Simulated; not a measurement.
# Ta, a composed functional: a self-consistent calculation at fixed positions

Program: an electronic-structure code (development build), plane waves with its own PAW datasets. The system is an isolated atom, molecule or cluster in a periodic box.

## Input

Lengths are in Å, energies in eV and positions fractional. Keys for the starting density, mixing and convergence are left out.

```yaml
crystal:
  lattice:
    - [9.105512, 0.0, 0.0]
    - [0.0, 8.982026, 0.0]
    - [0.0, 0.0, 9.043116]
  atoms:
    - { symbol: Ta, position: [0.5, 0.5, 0.5], spin: 3.0 }
kpoints:
  mp_grid: { grid: [1, 1, 1], shift: [0.0, 0.0, 0.0] }
magnetization:
  spin_polarized: true
scf:
  occupations: { method: methfessel_paxton, width: 0.0142 }
hamiltonian:
  pseudopotentials: { kind: paw }
  xc: { exchange: { rpw86: 0.85, b88: 0.15 }, correlation: lyp }
basis:
  ecutwfc: 420
```

## Result

- Free energy: -9980.3970 eV per cell, -9980.3970 eV per atom (its zero depends on the PAW datasets)
- Energy extrapolated to zero smearing: -9980.3970 eV per cell
- Valence electrons: 13
- k-points at the start of the run: 1 (the crystal's symmetry wasn't imposed)
- Spin: collinear
- Total spin moment of the cell: about 3.0 μB

Electrons near each atom are the smooth valence density's integral over a sphere (radii in Å: Ta 1.40). The spheres may overlap, only waves up to 11 Å⁻¹ are summed, and the values aren't ionic charges. The spin moments are the program's own, from other spheres that don't overlap.

| Atom | Electrons | Spin moment, μB |
|---|---|---|
| Ta 1 | 10.71 | 3.00 |

Long-wave Fourier components of the smooth valence density, as its integral over the cell times exp(-iG·r), in electrons:

| h k l | d, Å | Re | Im |
|---|---|---|---|
| 1 0 0 | 9.105 | -11.8 | 0.00 |
| 0 0 1 | 9.043 | -11.8 | 0.00 |
| 0 1 0 | 8.982 | -11.8 | 0.00 |
| 1 0 1 | 6.416 | 10.8 | 0.00 |
| 1 0 -1 | 6.416 | 10.8 | 0.00 |
| 1 1 0 | 6.394 | 10.8 | 0.00 |
| 1 -1 0 | 6.394 | 10.8 | 0.00 |
| 0 1 1 | 6.373 | 10.8 | 0.00 |
| 0 1 -1 | 6.373 | 10.8 | 0.00 |
| 1 1 1 | 5.221 | -9.89 | 0.00 |
| 1 1 -1 | 5.221 | -9.89 | 0.00 |
| 1 -1 1 | 5.221 | -9.92 | 0.00 |
| 1 -1 -1 | 5.221 | -9.92 | 0.00 |
| 2 0 0 | 4.553 | 9.24 | 0.00 |

This state isn't known to be the ground state.
